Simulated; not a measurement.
# Si2ZnNa6, PBEsol: a self-consistent calculation at fixed positions

Program: an electronic-structure code (development build), plane waves with its own PAW datasets. The cell is a known structure type with other elements put in, then strained and with its atoms displaced. It was generated, and needn't be a real material.

## Input

Lengths are in Å, energies in eV and positions fractional. Keys for the starting density, mixing and convergence are left out.

```yaml
crystal:
  lattice:
    - [-0.006874, 5.317301, 0.082079]
    - [5.004702, -2.664978, -0.10077]
    - [1.407492, -0.139964, -9.041133]
  atoms:
    - { symbol: Si, position: [0.115375, 0.295227, 0.77249] }
    - { symbol: Si, position: [0.862736, 0.734739, 0.2343] }
    - { symbol: Zn, position: [0.989157, 0.970729, 0.985074] }
    - { symbol: Na, position: [0.456745, 0.933728, 0.719663] }
    - { symbol: Na, position: [0.511181, 0.081536, 0.266816] }
    - { symbol: Na, position: [0.321109, 0.640164, 0.072931] }
    - { symbol: Na, position: [0.697747, 0.406401, 0.928874] }
    - { symbol: Na, position: [0.129415, 0.347434, 0.417459] }
    - { symbol: Na, position: [0.818357, 0.630074, 0.595997] }
kpoints:
  mp_grid: { grid: [4, 4, 2], shift: [0.5, 0.0, 0.5] }
magnetization:
  spin_polarized: false
scf:
  occupations: { method: cold, width: 0.0126 }
  lower_state_search: "off"
hamiltonian:
  pseudopotentials: { kind: paw }
  xc: pbesol
basis:
  ecutwfc: 420
```

## Result

- Free energy: -13378.6509 eV per cell, -1486.5168 eV per atom (its zero depends on the PAW datasets)
- Energy extrapolated to zero smearing: -13378.6509 eV per cell
- Valence electrons: 74
- k-points at the start of the run: 16
- Spin: not polarised

Electrons near each atom are the smooth valence density's integral over a sphere (radii in Å: Si 1.40, Zn 1.40, Na 1.40). The spheres may overlap, only waves up to 11 Å⁻¹ are summed, and the values aren't ionic charges.

| Atom | Electrons |
|---|---|
| Si 1 | 3.05 |
| Si 2 | 3.01 |
| Zn 3 | 11.30 |
| Na 4 | 8.25 |
| Na 5 | 8.26 |
| Na 6 | 8.30 |
| Na 7 | 8.29 |
| Na 8 | 8.21 |
| Na 9 | 8.21 |

Long-wave Fourier components of the smooth valence density, as its integral over the cell times exp(-iG·r), in electrons:

| h k l | d, Å | Re | Im |
|---|---|---|---|
| 0 0 1 | 9.021 | 10.7 | 1.45 |
| 0 1 0 | 4.933 | 1.77 | 2.29 |
| 1 0 0 | 4.684 | 1.40 | 1.16 |
| 1 -1 0 | 4.675 | -2.31 | -2.91 |
| 0 1 1 | 4.665 | 1.98 | 3.24 |
| 0 0 2 | 4.510 | 6.46 | 0.18 |
| 1 -1 -1 | 4.342 | -1.87 | -3.18 |
| 1 0 1 | 4.248 | -6.80 | 1.49 |
| 1 0 -1 | 4.072 | 7.22 | -0.64 |
| 0 1 -1 | 4.054 | 9.81 | 4.36 |
| 1 -1 1 | 3.982 | 9.89 | -0.72 |
| 0 1 2 | 3.643 | 6.65 | 2.56 |
| 1 -1 -2 | 3.432 | 19.6 | -0.99 |
| 1 0 2 | 3.336 | 19.8 | 6.51 |

This state isn't known to be the ground state.
